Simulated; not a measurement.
# Rh3BTm, PBE: a self-consistent calculation at fixed positions

Program: an electronic-structure code (development build), plane waves with its own PAW datasets. The cell is strained, with displaced atoms. It was generated, and needn't be a real material.

## Input

Lengths are in Å, energies in eV and positions fractional. Keys for the starting density, mixing and convergence are left out.

```yaml
crystal:
  lattice:
    - [4.086596, 0.024909, 0.001588]
    - [0.024909, 4.077091, -0.008498]
    - [0.001588, -0.008498, 4.019987]
  atoms:
    - { symbol: Rh, position: [0.013581, 0.54345, 0.500886] }
    - { symbol: Rh, position: [0.49272, 0.972741, 0.501493] }
    - { symbol: Rh, position: [0.563626, 0.488404, 0.002208] }
    - { symbol: B, position: [0.52467, 0.503412, 0.486489] }
    - { symbol: Tm, position: [0.02166, 0.010759, 0.010483] }
kpoints:
  mp_grid: { grid: [5, 5, 5], shift: [0.0, 0.5, 0.0] }
magnetization:
  spin_polarized: false
scf:
  occupations: { method: fermi_dirac }
  lower_state_search: "off"
hamiltonian:
  pseudopotentials: { kind: paw }
  xc: pbe
basis:
  ecutwfc: 420
```

## Result

- Free energy: -32277.9947 eV per cell, -6455.5989 eV per atom (its zero depends on the PAW datasets)
- Energy extrapolated to zero smearing: -32277.7315 eV per cell
- Valence electrons: 77
- k-points at the start of the run: 63
- Spin: not polarised

Electrons near each atom are the smooth valence density's integral over a sphere (radii in Å: Rh 1.40, B 1.15, Tm 1.40). The spheres may overlap, only waves up to 11 Å⁻¹ are summed, and the values aren't ionic charges.

| Atom | Electrons |
|---|---|
| Rh 1 | 16.68 |
| Rh 2 | 16.69 |
| Rh 3 | 16.71 |
| B 4 | 3.83 |
| Tm 5 | 21.16 |

Long-wave Fourier components of the smooth valence density, as its integral over the cell times exp(-iG·r), in electrons:

| h k l | d, Å | Re | Im |
|---|---|---|---|
| 1 0 0 | 4.086 | 4.10 | 1.22 |
| 0 1 0 | 4.077 | 3.53 | 3.64 |
| 0 0 1 | 4.020 | 3.23 | -1.36 |
| 1 1 0 | 2.904 | 6.34 | -5.32 |
| 1 -1 0 | 2.869 | 5.37 | -6.53 |
| 0 1 -1 | 2.869 | 6.12 | -5.68 |
| 1 0 1 | 2.867 | 6.87 | 2.30 |
| 1 0 -1 | 2.865 | 6.97 | 3.87 |
| 0 1 1 | 2.856 | 5.90 | -7.05 |
| 1 1 -1 | 2.357 | 36.3 | -5.14 |
| 1 1 1 | 2.351 | 35.7 | -7.47 |
| 1 -1 1 | 2.339 | 35.9 | -5.25 |
| 1 -1 -1 | 2.331 | 36.1 | -2.89 |
| 2 0 0 | 2.043 | 30.3 | -8.79 |

This state isn't known to be the ground state.
